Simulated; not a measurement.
# Al4Cu2Mg2, a composed functional: a self-consistent calculation at fixed positions

Program: an electronic-structure code (development build), plane waves with its own PAW datasets. The cell is strained, with displaced atoms. It was generated, and needn't be a real material.

## Input

Lengths are in Å, energies in eV and positions fractional. Keys for the starting density, mixing and convergence are left out.

```yaml
crystal:
  lattice:
    - [4.230089, -0.034526, -0.010988]
    - [2.154911, -4.648841, 0.058176]
    - [0.019512, 0.097915, -7.181313]
  atoms:
    - { symbol: Al, position: [0.323512, 0.314332, 0.93582] }
    - { symbol: Al, position: [0.675202, 0.705106, 0.442836] }
    - { symbol: Al, position: [0.655689, 0.681967, 0.083458] }
    - { symbol: Al, position: [0.438178, 0.25484, 0.5664] }
    - { symbol: Cu, position: [0.729212, 0.452364, 0.787989] }
    - { symbol: Cu, position: [0.226723, 0.549329, 0.24462] }
    - { symbol: Mg, position: [0.073184, 0.880234, 0.695292] }
    - { symbol: Mg, position: [0.891437, 0.195148, 0.240081] }
kpoints:
  mp_grid: { grid: [5, 4, 3], shift: [0.0, 0.0, 0.0] }
magnetization:
  spin_polarized: false
scf:
  occupations: { method: tetrahedron }
  lower_state_search: "off"
hamiltonian:
  pseudopotentials: { kind: paw }
  xc:
    exchange: { pbe: { weight: 1.0, kappa: 0.543, mu: 0.2069 } }
    correlation: pbe
basis:
  ecutwfc: 420
```

## Result

- Free energy: -19205.1337 eV per cell, -2400.6417 eV per atom (its zero depends on the PAW datasets)
- Valence electrons: 70
- k-points at the start of the run: 31
- Spin: not polarised

Electrons near each atom are the smooth valence density's integral over a sphere (radii in Å: Al 1.40, Cu 1.40, Mg 1.40). The spheres may overlap, only waves up to 11 Å⁻¹ are summed, and the values aren't ionic charges.

| Atom | Electrons |
|---|---|
| Al 1 | 2.18 |
| Al 2 | 2.14 |
| Al 3 | 2.27 |
| Al 4 | 2.12 |
| Cu 5 | 18.77 |
| Cu 6 | 18.78 |
| Mg 7 | 8.96 |
| Mg 8 | 9.03 |

Long-wave Fourier components of the smooth valence density, as the integral over the cell of the density times exp(-iG·r), in electrons:

| h k l | d, Å | Re | Im |
|---|---|---|---|
| 0 0 1 | 7.179 | 2.20 | -1.15 |
| 0 1 0 | 4.630 | -24.9 | -2.05 |
| 0 1 -1 | 3.940 | -5.35 | -6.65 |
| 1 1 0 | 3.872 | 21.0 | -0.38 |
| 0 1 1 | 3.843 | -7.65 | 0.05 |
| 1 0 0 | 3.823 | 10.7 | 2.03 |
| 0 0 2 | 3.590 | -40.6 | 0.11 |
| 1 1 -1 | 3.417 | -22.2 | -8.21 |
| 1 1 1 | 3.399 | 21.3 | 0.23 |
| 1 0 1 | 3.398 | -23.1 | 0.24 |
| 1 0 -1 | 3.352 | 19.1 | 7.76 |
| 0 1 -2 | 2.875 | 14.7 | 11.1 |
| 0 1 2 | 2.800 | 23.3 | -6.59 |
| 1 1 -2 | 2.641 | -25.6 | 1.95 |

This state isn't known to be the ground state.
